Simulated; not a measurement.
# Tm2Cl4, r2SCAN +U: a self-consistent calculation at fixed positions

Program: an electronic-structure code (development build), plane waves with its own PAW datasets. The cell is a known structure type with other elements put in, at an estimated volume. It was generated, and needn't be a real material.

## Input

Lengths are in Å, energies in eV and positions fractional. Keys for the starting density, mixing and convergence are left out.

```yaml
crystal:
  lattice:
    - [3.25294397, 3.25294397, 0.0]
    - [-3.25294397, 3.25294397, 0.0]
    - [0.0, 0.0, 6.50588794]
  atoms:
    - { symbol: Tm, position: [0.0, 0.0, 0.0], spin: 1.0 }
    - { symbol: Tm, position: [0.5, 0.5, 0.5], spin: -1.0 }
    - { symbol: Cl, position: [0.5, 0.0, 0.25] }
    - { symbol: Cl, position: [0.0, 0.5, 0.75] }
    - { symbol: Cl, position: [0.5, 0.0, 0.75] }
    - { symbol: Cl, position: [0.0, 0.5, 0.25] }
kpoints:
  mp_grid: { grid: [4, 4, 3], shift: [0.0, 0.0, 0.0] }
magnetization:
  spin_polarized: true
scf:
  occupations: { method: fermi_dirac, width: 0.0535 }
hamiltonian:
  pseudopotentials: { kind: paw }
  xc: r2scan
  hubbard:
    projectors: all-electron-ortho-atomic
    sites: [{ species: Tm, l: f, u_eff: 2.78 }]
basis:
  ecutwfc: 500
```

## Result

- Free energy: -30194.5021 eV per cell, -5032.4170 eV per atom (its zero depends on the PAW datasets)
- Energy extrapolated to zero smearing: -30194.5021 eV per cell
- Valence electrons: 74
- k-points at the start of the run: 12
- Spin: collinear
- Total spin moment of the cell: about 0.0 μB

Electrons near each atom are the smooth valence density's integral over a sphere (radii in Å: Tm 1.40, Cl 1.28). The spheres may overlap, only waves up to 11 Å⁻¹ are summed, and the values aren't ionic charges. The spin moments are the program's own, from other spheres that don't overlap.

| Atom | Electrons | Spin moment, μB |
|---|---|---|
| Tm 1 | 20.83 | 1.02 |
| Tm 2 | 20.83 | -1.02 |
| Cl 3 | 6.33 | 0.00 |
| Cl 4 | 6.33 | 0.00 |
| Cl 5 | 6.33 | 0.00 |
| Cl 6 | 6.33 | 0.00 |

Long-wave Fourier components of the smooth valence density, as the integral over the cell of the density times exp(-iG·r), in electrons:

| h k l | d, Å | Re | Im |
|---|---|---|---|
| 0 1 1 | 3.756 | 35.5 | 0.00 |
| 0 1 -1 | 3.756 | 35.5 | 0.00 |
| 1 0 1 | 3.756 | 35.5 | 0.00 |
| 1 0 -1 | 3.756 | 35.5 | 0.00 |
| 0 0 2 | 3.253 | 17.4 | 0.00 |
| 1 1 0 | 3.253 | 17.4 | 0.00 |
| 1 -1 0 | 3.253 | 17.4 | 0.00 |
| 2 0 0 | 2.300 | 35.3 | 0.00 |
| 0 2 0 | 2.300 | 35.3 | 0.00 |
| 1 1 2 | 2.300 | 35.3 | 0.00 |
| 1 1 -2 | 2.300 | 35.3 | 0.00 |
| 1 -1 2 | 2.300 | 35.3 | 0.00 |
| 1 -1 -2 | 2.300 | 35.3 | 0.00 |
| 0 1 3 | 1.962 | 23.1 | 0.00 |

This state isn't known to be the ground state. An open f shell has many self-consistent states, and a run often ends in a higher one.
